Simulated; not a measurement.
# Ni2O8H2, PBEsol: a self-consistent calculation at fixed positions

Program: an electronic-structure code (development build), plane waves with its own PAW datasets. The cell is a known structure type with other elements put in, then strained and with its atoms displaced. It was generated, and needn't be a real material.

## Input

Lengths are in Å, energies in eV and positions fractional. Keys for the starting density, mixing and convergence are left out.

```yaml
crystal:
  lattice:
    - [4.36554, -0.000992, -0.00173]
    - [-0.001221, 5.393161, 0.054856]
    - [-0.004285, 0.047552, 4.68542]
  atoms:
    - { symbol: Ni, position: [0.505878, 0.651424, 0.214412] }
    - { symbol: Ni, position: [0.506531, 0.342304, 0.76093] }
    - { symbol: O, position: [0.206396, 0.11037, 0.90954] }
    - { symbol: O, position: [0.726542, 0.142572, 0.594363] }
    - { symbol: O, position: [0.785741, 0.875532, 0.11622] }
    - { symbol: O, position: [0.222468, 0.898974, 0.418858] }
    - { symbol: O, position: [0.290601, 0.367956, 0.356846] }
    - { symbol: O, position: [0.717665, 0.357558, 0.109083] }
    - { symbol: O, position: [0.736953, 0.65453, 0.596405] }
    - { symbol: O, position: [0.242242, 0.663975, 0.878895] }
    - { symbol: H, position: [0.994055, 0.137676, 0.249533] }
    - { symbol: H, position: [0.016378, 0.801153, 0.712906] }
kpoints:
  mp_grid: { grid: [4, 4, 4], shift: [0.0, 0.0, 0.0] }
magnetization:
  spin_polarized: false
scf:
  occupations: { method: fermi_dirac, width: 0.0245 }
  lower_state_search: "off"
hamiltonian:
  pseudopotentials: { kind: paw }
  xc: pbesol
basis:
  ecutwfc: 420
```

## Result

- Free energy: -16101.3842 eV per cell, -1341.7820 eV per atom (its zero depends on the PAW datasets)
- Energy extrapolated to zero smearing: -16101.3725 eV per cell
- Valence electrons: 86
- k-points at the start of the run: 36
- Spin: not polarised

Electrons near each atom are the smooth valence density's integral over a sphere (radii in Å: Ni 1.38, O 0.95, H 0.66). The spheres may overlap, only waves up to 11 Å⁻¹ are summed, and the values aren't ionic charges.

| Atom | Electrons |
|---|---|
| Ni 1 | 18.53 |
| Ni 2 | 18.65 |
| O 3 | 5.25 |
| O 4 | 5.41 |
| O 5 | 5.34 |
| O 6 | 5.24 |
| O 7 | 5.35 |
| O 8 | 5.41 |
| O 9 | 5.36 |
| O 10 | 5.39 |
| H 11 | 0.33 |
| H 12 | 0.43 |

Long-wave Fourier components of the smooth valence density, as its integral over the cell times exp(-iG·r), in electrons:

| h k l | d, Å | Re | Im |
|---|---|---|---|
| 0 1 0 | 5.392 | -14.5 | 0.06 |
| 0 0 1 | 4.685 | 4.04 | -0.77 |
| 1 0 0 | 4.365 | -29.1 | 1.28 |
| 0 1 1 | 3.573 | 17.1 | 2.03 |
| 0 1 -1 | 3.501 | -21.9 | 0.45 |
| 1 -1 0 | 3.394 | 18.9 | -4.49 |
| 1 1 0 | 3.392 | 20.4 | 1.10 |
| 1 0 -1 | 3.196 | -2.51 | -1.20 |
| 1 0 1 | 3.192 | -1.48 | -0.52 |
| 1 -1 -1 | 2.767 | -18.4 | 6.64 |
| 1 1 1 | 2.763 | -15.3 | -1.02 |
| 1 1 -1 | 2.732 | 22.1 | -3.22 |
| 1 -1 1 | 2.731 | 22.7 | -2.24 |
| 0 2 0 | 2.696 | -13.0 | 0.04 |

This state isn't known to be the ground state.
